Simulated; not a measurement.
# SnCs2Cl6, LDA with spin-orbit coupling: a self-consistent calculation at fixed positions

Program: an electronic-structure code (development build), plane waves with its own PAW datasets. The cell is a known structure type with other elements put in, at an estimated volume. It was generated, and needn't be a real material.

## Input

Lengths are in Å, energies in eV and positions fractional. Keys for the starting density, mixing and convergence are left out.

```yaml
crystal:
  lattice:
    - [0.0, 5.180695, 5.180695]
    - [5.180695, 0.0, 5.180695]
    - [5.180695, 5.180695, 0.0]
  atoms:
    - { symbol: Sn, position: [0.0, 0.0, 0.0] }
    - { symbol: Cs, position: [0.25, 0.25, 0.25] }
    - { symbol: Cs, position: [0.75, 0.75, 0.75] }
    - { symbol: Cl, position: [0.76, 0.24, 0.24] }
    - { symbol: Cl, position: [0.24, 0.76, 0.24] }
    - { symbol: Cl, position: [0.24, 0.76, 0.76] }
    - { symbol: Cl, position: [0.76, 0.24, 0.76] }
    - { symbol: Cl, position: [0.24, 0.24, 0.76] }
    - { symbol: Cl, position: [0.76, 0.76, 0.24] }
kpoints:
  mp_grid: { grid: [3, 3, 3], shift: [0.0, 0.0, 0.0] }
magnetization:
  noncollinear: true
  spin_orbit: true
scf:
  occupations: { method: gaussian, width: 0.21 }
hamiltonian:
  pseudopotentials: { kind: paw_fr }
  xc: lda
basis:
  ecutwfc: 420
```

## Result

- Free energy: -23177.6589 eV per cell, -2575.2954 eV per atom (its zero depends on the PAW datasets)
- Energy extrapolated to zero smearing: -23177.6589 eV per cell
- Valence electrons: 74
- k-points at the start of the run: 4
- Spin: spinor wavefunctions, with every site's spin moment under 0.01 μB

Electrons near each atom are the smooth valence density's integral over a sphere (radii in Å: Sn 1.40, Cs 1.40, Cl 1.28). The spheres may overlap, only waves up to 11 Å⁻¹ are summed, and the values aren't ionic charges.

| Atom | Electrons |
|---|---|
| Sn 1 | 12.23 |
| Cs 2 | 6.66 |
| Cs 3 | 6.66 |
| Cl 4 | 6.16 |
| Cl 5 | 6.16 |
| Cl 6 | 6.16 |
| Cl 7 | 6.16 |
| Cl 8 | 6.16 |
| Cl 9 | 6.16 |

Long-wave Fourier components of the smooth valence density, as its integral over the cell times exp(-iG·r), in electrons:

| h k l | d, Å | Re | Im |
|---|---|---|---|
| 0 0 1 | 5.982 | 13.9 | 0.00 |
| 0 1 0 | 5.982 | 13.9 | 0.00 |
| 1 0 0 | 5.982 | 13.9 | 0.00 |
| 1 1 1 | 5.982 | 13.9 | 0.00 |
| 0 1 1 | 5.181 | 10.4 | 0.00 |
| 1 0 1 | 5.181 | 10.4 | 0.00 |
| 1 1 0 | 5.181 | 10.4 | 0.00 |
| 1 2 1 | 3.663 | 8.85 | 0.00 |
| 2 1 1 | 3.663 | 8.85 | 0.00 |
| 0 1 -1 | 3.663 | 8.85 | 0.00 |
| 1 0 -1 | 3.663 | 8.85 | 0.00 |
| 1 1 2 | 3.663 | 8.85 | 0.00 |
| 1 -1 0 | 3.663 | 8.85 | 0.00 |
| 0 1 2 | 3.124 | 7.82 | 0.00 |

This state isn't known to be the ground state.
